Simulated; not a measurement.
# Ni3Pt, a composed functional: a self-consistent calculation at fixed positions

Program: an electronic-structure code (development build), plane waves with its own PAW datasets. The cell is a known structure type with other elements put in, at an estimated volume. It was generated, and needn't be a real material.

## Input

Lengths are in Å, energies in eV and positions fractional. Keys for the starting density, mixing and convergence are left out.

```yaml
crystal:
  lattice:
    - [3.803453, 0.0, 0.0]
    - [0.0, 3.803453, 0.0]
    - [0.0, 0.0, 3.803453]
  atoms:
    - { symbol: Ni, position: [0.0, 0.5, 0.5] }
    - { symbol: Ni, position: [0.5, 0.0, 0.5] }
    - { symbol: Ni, position: [0.5, 0.5, 0.0] }
    - { symbol: Pt, position: [0.0, 0.0, 0.0] }
kpoints:
  mp_grid: { grid: [5, 5, 5], shift: [0.0, 0.0, 0.0] }
magnetization:
  spin_polarized: false
scf:
  occupations: { method: gaussian, width: 0.1269 }
  lower_state_search: "off"
hamiltonian:
  pseudopotentials: { kind: paw }
  xc: { exchange: { slater: 0.29, pbe: 0.71 }, correlation: vwn5 }
basis:
  ecutwfc: 420
```

## Result

- Free energy: -30034.9903 eV per cell, -7508.7476 eV per atom (its zero depends on the PAW datasets)
- Energy extrapolated to zero smearing: -30034.9387 eV per cell
- Valence electrons: 72
- k-points at the start of the run: 10
- Spin: not polarised

Electrons near each atom are the smooth valence density's integral over a sphere (radii in Å: Ni 1.38, Pt 1.40). The spheres may overlap, only waves up to 11 Å⁻¹ are summed, and the values aren't ionic charges.

| Atom | Electrons |
|---|---|
| Ni 1 | 17.59 |
| Ni 2 | 17.59 |
| Ni 3 | 17.59 |
| Pt 4 | 17.09 |

Long-wave Fourier components of the smooth valence density, as its integral over the cell times exp(-iG·r), in electrons:

| h k l | d, Å | Re | Im |
|---|---|---|---|
| 0 0 1 | 3.804 | -1.98 | 0.00 |
| 0 1 0 | 3.804 | -1.98 | 0.00 |
| 1 0 0 | 3.804 | -1.98 | 0.00 |
| 0 1 1 | 2.689 | -3.16 | 0.00 |
| 0 1 -1 | 2.689 | -3.16 | 0.00 |
| 1 0 1 | 2.689 | -3.16 | 0.00 |
| 1 0 -1 | 2.689 | -3.16 | 0.00 |
| 1 1 0 | 2.689 | -3.16 | 0.00 |
| 1 -1 0 | 2.689 | -3.16 | 0.00 |
| 1 1 1 | 2.196 | 41.2 | 0.00 |
| 1 1 -1 | 2.196 | 41.2 | 0.00 |
| 1 -1 1 | 2.196 | 41.2 | 0.00 |
| 1 -1 -1 | 2.196 | 41.2 | 0.00 |
| 0 0 2 | 1.902 | 36.0 | 0.00 |

This state isn't known to be the ground state.
